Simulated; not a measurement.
# H4S2Si2Al2Y, a composed functional: a self-consistent calculation at fixed positions

Program: an electronic-structure code (development build), plane waves with its own PAW datasets. The cell is a stack of two films. It was generated, and needn't be a real material.

## Input

Lengths are in Å, energies in eV and positions fractional. Keys for the starting density, mixing and convergence are left out.

```yaml
crystal:
  lattice:
    - [4.187252, -0.086862, 0.071364]
    - [-0.886897, -6.567058, -0.077026]
    - [0.137396, 0.071061, 8.007131]
  atoms:
    - { symbol: H, position: [0.503379, 0.913892, 0.064888] }
    - { symbol: H, position: [0.21602, 0.347042, 0.278508] }
    - { symbol: H, position: [0.818944, 0.68842, 0.166837] }
    - { symbol: H, position: [0.530871, 0.087229, 0.391839] }
    - { symbol: S, position: [0.675507, 0.27344, 0.073641] }
    - { symbol: S, position: [0.408468, 0.703529, 0.315968] }
    - { symbol: Si, position: [0.022821, 0.352392, 0.588332] }
    - { symbol: Si, position: [0.010656, 0.760676, 0.881421] }
    - { symbol: Al, position: [0.0859, 0.702317, 0.540518] }
    - { symbol: Al, position: [0.127646, 0.394479, 0.852712] }
    - { symbol: "Y", position: [0.550485, 0.036035, 0.708135] }
kpoints:
  mp_grid: { grid: [4, 3, 3], shift: [0.0, 0.5, 0.5] }
magnetization:
  spin_polarized: false
scf:
  occupations: { method: fermi_dirac }
  lower_state_search: "off"
hamiltonian:
  pseudopotentials: { kind: paw }
  xc: { exchange: r2scan, correlation: pbe }
basis:
  ecutwfc: 500
```

## Result

- Free energy: -8084.6246 eV per cell, -734.9659 eV per atom (its zero depends on the PAW datasets)
- Energy extrapolated to zero smearing: -8084.5551 eV per cell
- Valence electrons: 41
- k-points at the start of the run: 19
- Spin: not polarised

Electrons near each atom are the smooth valence density's integral over a sphere (radii in Å: H 0.66, S 1.32, Si 1.40, Al 1.40, Y 1.40). The spheres may overlap, only waves up to 11 Å⁻¹ are summed, and the values aren't ionic charges.

| Atom | Electrons |
|---|---|
| H 1 | 0.41 |
| H 2 | 0.41 |
| H 3 | 0.44 |
| H 4 | 0.48 |
| S 5 | 5.01 |
| S 6 | 5.12 |
| Si 7 | 3.32 |
| Si 8 | 2.94 |
| Al 9 | 2.13 |
| Al 10 | 2.04 |
| Y 11 | 8.70 |

Long-wave Fourier components of the smooth valence density, as its integral over the cell times exp(-iG·r), in electrons:

| h k l | d, Å | Re | Im |
|---|---|---|---|
| 0 0 1 | 8.003 | -0.68 | 5.64 |
| 0 1 0 | 6.583 | 3.36 | -0.94 |
| 0 1 -1 | 5.132 | -4.20 | -9.46 |
| 0 1 1 | 5.037 | 2.36 | 4.63 |
| 1 0 0 | 4.160 | -6.83 | 1.78 |
| 0 0 2 | 4.001 | -5.04 | -3.16 |
| 1 0 1 | 3.740 | -0.61 | 4.43 |
| 1 -1 0 | 3.711 | -12.4 | 2.11 |
| 1 0 -1 | 3.644 | 2.28 | 2.94 |
| 0 1 -2 | 3.448 | 1.86 | 0.27 |
| 1 -1 1 | 3.417 | 2.15 | -8.73 |
| 0 1 2 | 3.391 | -9.75 | -4.45 |
| 1 1 0 | 3.350 | -3.13 | 3.52 |
| 1 -1 -1 | 3.317 | -0.44 | 0.60 |

This state isn't known to be the ground state.
